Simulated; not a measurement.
# Cr2Cl4, PBE +U: a self-consistent calculation at fixed positions

Program: an electronic-structure code (development build), plane waves with its own PAW datasets. The cell is a known structure type with other elements put in, at an estimated volume. It was generated, and needn't be a real material.

## Input

Lengths are in Å, energies in eV and positions fractional. Keys for the starting density, mixing and convergence are left out.

```yaml
crystal:
  lattice:
    - [5.97086988, 0.0, 0.0]
    - [0.0, 5.97086988, 0.0]
    - [0.0, 0.0, 3.92496133]
  atoms:
    - { symbol: Cr, position: [0.0, 0.0, 0.0], spin: 4.0 }
    - { symbol: Cr, position: [0.5, 0.5, 0.5], spin: 4.0 }
    - { symbol: Cl, position: [0.304, 0.304, 0.0] }
    - { symbol: Cl, position: [0.696, 0.696, 0.0] }
    - { symbol: Cl, position: [0.804, 0.196, 0.5] }
    - { symbol: Cl, position: [0.196, 0.804, 0.5] }
kpoints:
  mp_grid: { grid: [3, 3, 5], shift: [0.0, 0.0, 0.0] }
magnetization:
  spin_polarized: true
scf:
  occupations: { method: fermi_dirac, width: 0.0322 }
hamiltonian:
  pseudopotentials: { kind: paw }
  xc: pbe
  hubbard:
    projectors: all-electron-ortho-atomic
    sites: [{ species: Cr, l: d, u_eff: 2.37 }]
basis:
  ecutwfc: 420
```

## Result

- Free energy: -11076.9943 eV per cell, -1846.1657 eV per atom (its zero depends on the PAW datasets)
- Energy extrapolated to zero smearing: -11076.9919 eV per cell
- Valence electrons: 56
- k-points at the start of the run: 9
- Spin: collinear
- Total spin moment of the cell: about 8.0 μB

Electrons near each atom are the smooth valence density's integral over a sphere (radii in Å: Cr 1.40, Cl 1.28). The spheres may overlap, only waves up to 11 Å⁻¹ are summed, and the values aren't ionic charges. The spin moments are the program's own, from other spheres that don't overlap.

| Atom | Electrons | Spin moment, μB |
|---|---|---|
| Cr 1 | 12.82 | 3.62 |
| Cr 2 | 12.82 | 3.62 |
| Cl 3 | 6.24 | -0.04 |
| Cl 4 | 6.24 | -0.04 |
| Cl 5 | 6.24 | -0.04 |
| Cl 6 | 6.24 | -0.04 |

Long-wave Fourier components of the smooth valence density, as the integral over the cell of the density times exp(-iG·r), in electrons:

| h k l | d, Å | Re | Im |
|---|---|---|---|
| 1 1 0 | 4.222 | 24.1 | 0.00 |
| 1 -1 0 | 4.222 | 24.1 | 0.00 |
| 0 1 1 | 3.280 | 14.4 | 0.00 |
| 0 1 -1 | 3.280 | 14.4 | 0.00 |
| 1 0 1 | 3.280 | 14.4 | 0.00 |
| 1 0 -1 | 3.280 | 14.4 | 0.00 |
| 0 2 0 | 2.985 | 7.87 | 0.00 |
| 2 0 0 | 2.985 | 7.87 | 0.00 |
| 1 1 1 | 2.875 | -11.8 | 0.00 |
| 1 1 -1 | 2.875 | -11.8 | 0.00 |
| 1 -1 1 | 2.875 | 11.8 | 0.00 |
| 1 -1 -1 | 2.875 | 11.8 | 0.00 |
| 1 2 0 | 2.670 | 6.84 | 0.00 |
| 1 -2 0 | 2.670 | -6.84 | 0.00 |

This state isn't known to be the ground state.
